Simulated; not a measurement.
# CeV2, r2SCAN: a self-consistent calculation at fixed positions

Program: an electronic-structure code (development build), plane waves with its own PAW datasets. The cell is a known structure type with other elements put in, at an estimated volume. It was generated, and needn't be a real material.

## Input

Lengths are in Å, energies in eV and positions fractional. Keys for the starting density, mixing and convergence are left out.

```yaml
crystal:
  lattice:
    - [4.10351919, 0.0, 0.0]
    - [-2.0517596, 3.55375445, 0.0]
    - [0.0, 0.0, 4.21388672]
  atoms:
    - { symbol: Ce, position: [0.0, 0.0, 0.0] }
    - { symbol: V, position: [0.6667, 0.3333, 0.5] }
    - { symbol: V, position: [0.3334, 0.6667, 0.5] }
kpoints:
  mp_grid: { grid: [5, 5, 4], shift: [0.0, 0.0, 0.5] }
magnetization:
  spin_polarized: true
scf:
  occupations: { method: gaussian, width: 0.0599 }
hamiltonian:
  pseudopotentials: { kind: paw }
  xc: r2scan
basis:
  ecutwfc: 500
```

## Result

- Free energy: -12421.7902 eV per cell, -4140.5967 eV per atom (its zero depends on the PAW datasets)
- Energy extrapolated to zero smearing: -12421.7861 eV per cell
- Valence electrons: 38
- k-points at the start of the run: 50 (the crystal's symmetry wasn't imposed)
- Spin: collinear
- Total spin moment of the cell: about 0.0 μB

Electrons near each atom are the smooth valence density's integral over a sphere (radii in Å: Ce 1.40, V 1.40). The spheres may overlap, only waves up to 11 Å⁻¹ are summed, and the values aren't ionic charges. The spin moments are the program's own, from other spheres that don't overlap.

| Atom | Electrons | Spin moment, μB |
|---|---|---|
| Ce 1 | 9.37 | 0.00 |
| V 2 | 12.42 | 1.60 |
| V 3 | 12.42 | -1.60 |

Long-wave Fourier components of the smooth valence density, as its integral over the cell times exp(-iG·r), in electrons:

| h k l | d, Å | Re | Im |
|---|---|---|---|
| 0 0 1 | 4.214 | -13.3 | 0.00 |
| 0 1 0 | 3.554 | -3.48 | 0.00 |
| 1 -1 0 | 3.554 | -3.48 | 0.00 |
| 1 0 0 | 3.554 | -3.48 | 0.00 |
| 0 1 1 | 2.717 | 11.4 | 0.00 |
| 0 1 -1 | 2.717 | 11.4 | 0.00 |
| 1 -1 1 | 2.717 | 11.4 | 0.00 |
| 1 -1 -1 | 2.717 | 11.4 | 0.00 |
| 1 0 1 | 2.717 | 11.4 | 0.00 |
| 1 0 -1 | 2.717 | 11.4 | 0.00 |
| 0 0 2 | 2.107 | 14.1 | 0.00 |
| 1 -2 0 | 2.052 | 13.3 | 0.00 |
| 1 1 0 | 2.052 | 13.3 | 0.00 |
| 2 -1 0 | 2.052 | 13.3 | -0.01 |

This state isn't known to be the ground state. An open f shell has many self-consistent states, and a run often ends in a higher one.
